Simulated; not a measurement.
# O3CrCe, a composed functional: a self-consistent calculation at fixed positions

Program: an electronic-structure code (development build), plane waves with its own PAW datasets. The cell is strained, with displaced atoms. It was generated, and needn't be a real material.

## Input

Lengths are in Å, energies in eV and positions fractional. Keys for the starting density, mixing and convergence are left out.

```yaml
crystal:
  lattice:
    - [3.825095, 0.035216, -0.045148]
    - [0.035216, 3.807214, 0.033656]
    - [-0.045148, 0.033656, 3.935662]
  atoms:
    - { symbol: O, position: [0.492351, 0.509502, 0.997344] }
    - { symbol: O, position: [0.018826, 0.50563, 0.497977] }
    - { symbol: O, position: [0.50066, 0.95818, 0.479471] }
    - { symbol: Cr, position: [0.47892, 0.530588, 0.488384], spin: 3.0 }
    - { symbol: Ce, position: [0.025629, 0.998207, 0.976899], spin: 1.0 }
kpoints:
  mp_grid: { grid: [5, 5, 5], shift: [0, 0, 0] }
magnetization:
  spin_polarized: true
scf:
  occupations: { method: fermi_dirac }
hamiltonian:
  pseudopotentials: { kind: paw }
  xc: { preset: r2scan0, exx: 0.091 }
basis:
  ecutwfc: 500
```

## Result

- Free energy: -11683.2281 eV per cell, -2336.6456 eV per atom (its zero depends on the PAW datasets)
- Energy extrapolated to zero smearing: -11683.2281 eV per cell
- Valence electrons: 44
- k-points at the start of the run: 63
- Spin: collinear
- Total spin moment of the cell: about 4.0 μB

Electrons near each atom are the smooth valence density's integral over a sphere (radii in Å: O 0.95, Cr 1.40, Ce 1.40). The spheres may overlap, only waves up to 11 Å⁻¹ are summed, and the values aren't ionic charges. The spin moments are the program's own, from other spheres that don't overlap.

| Atom | Electrons | Spin moment, μB |
|---|---|---|
| O 1 | 5.79 | 0.02 |
| O 2 | 5.84 | 0.04 |
| O 3 | 5.92 | 0.05 |
| Cr 4 | 15.36 | 1.97 |
| Ce 5 | 9.18 | 1.01 |

Long-wave Fourier components of the smooth valence density, as the integral over the cell of the density times exp(-iG·r), in electrons:

| h k l | d, Å | Re | Im |
|---|---|---|---|
| 0 0 1 | 3.934 | -9.38 | -0.48 |
| 1 0 0 | 3.824 | -9.39 | -3.28 |
| 0 1 0 | 3.806 | -9.36 | 3.92 |
| 1 0 -1 | 2.775 | 8.30 | -0.83 |
| 0 1 1 | 2.760 | 8.66 | -2.00 |
| 1 1 0 | 2.723 | 8.43 | -1.59 |
| 0 1 -1 | 2.712 | 7.96 | -3.25 |
| 1 0 1 | 2.710 | 8.07 | 2.43 |
| 1 -1 0 | 2.673 | 7.71 | 4.04 |
| 1 1 -1 | 2.244 | 5.45 | 0.08 |
| 1 -1 -1 | 2.241 | 5.38 | -4.02 |
| 1 1 1 | 2.235 | 5.22 | 0.76 |
| 1 -1 1 | 2.182 | 5.74 | -3.20 |
| 0 0 2 | 1.967 | 16.7 | 2.30 |

This state isn't known to be the ground state. A hybrid can settle in a wrong state on a partly filled d or f shell, so these values are doubtful.
